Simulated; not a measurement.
# VO4Eu2, PBE: a self-consistent calculation at fixed positions

Program: an electronic-structure code (development build), plane waves with its own PAW datasets. The cell matches entry 1532250 of the Crystallography Open Database, at 1.032 times its volume per atom.

## Input

Lengths are in Å, energies in eV and positions fractional. Keys for the starting density, mixing and convergence are left out.

```yaml
crystal:
  lattice:
    - [0.0, 3.895538, 0.0]
    - [3.895538, 0.0, 0.0]
    - [1.947769, 1.947769, -6.292987]
  atoms:
    - { symbol: V, position: [0.0, 0.0, 0.0] }
    - { symbol: O, position: [0.5, 0.0, 0.0] }
    - { symbol: O, position: [0.0, 0.5, 0.0] }
    - { symbol: O, position: [0.146, 0.146, 0.708] }
    - { symbol: O, position: [0.854, 0.854, 0.292] }
    - { symbol: Eu, position: [0.354, 0.354, 0.292] }
    - { symbol: Eu, position: [0.646, 0.646, 0.708] }
kpoints:
  mp_grid: { grid: [5, 5, 3], shift: [0.5, 0.5, 0.5] }
magnetization:
  spin_polarized: false
scf:
  occupations: { method: fermi_dirac }
  lower_state_search: "off"
hamiltonian:
  pseudopotentials: { kind: paw }
  xc: pbe
basis:
  ecutwfc: 420
```

## Result

- Free energy: -22710.8680 eV per cell, -3244.4097 eV per atom (its zero depends on the PAW datasets)
- Energy extrapolated to zero smearing: -22710.0664 eV per cell
- Valence electrons: 71
- k-points at the start of the run: 24
- Spin: not polarised

Electrons near each atom are the smooth valence density's integral over a sphere (radii in Å: V 1.40, O 0.95, Eu 1.40). The spheres may overlap, only waves up to 11 Å⁻¹ are summed, and the values aren't ionic charges.

| Atom | Electrons |
|---|---|
| V 1 | 13.77 |
| O 2 | 5.73 |
| O 3 | 5.73 |
| O 4 | 5.66 |
| O 5 | 5.66 |
| Eu 6 | 14.72 |
| Eu 7 | 14.72 |

Long-wave Fourier components of the smooth valence density, as its integral over the cell times exp(-iG·r), in electrons:

| h k l | d, Å | Re | Im |
|---|---|---|---|
| 0 0 1 | 6.293 | 12.3 | 0.00 |
| 0 1 0 | 3.721 | 1.68 | 0.00 |
| 0 1 1 | 3.721 | 1.68 | 0.00 |
| 1 0 0 | 3.721 | 1.68 | 0.00 |
| 1 0 1 | 3.721 | 1.68 | 0.00 |
| 0 0 2 | 3.147 | -7.65 | 0.00 |
| 0 1 2 | 2.855 | 17.0 | 0.00 |
| 0 1 -1 | 2.855 | 17.0 | 0.00 |
| 1 0 2 | 2.855 | 17.0 | 0.00 |
| 1 0 -1 | 2.855 | 17.0 | 0.00 |
| 1 1 1 | 2.755 | 25.6 | 0.00 |
| 1 -1 0 | 2.755 | 25.6 | 0.00 |
| 1 1 0 | 2.523 | -7.07 | 0.00 |
| 1 1 2 | 2.523 | -7.07 | 0.00 |

This state isn't known to be the ground state.
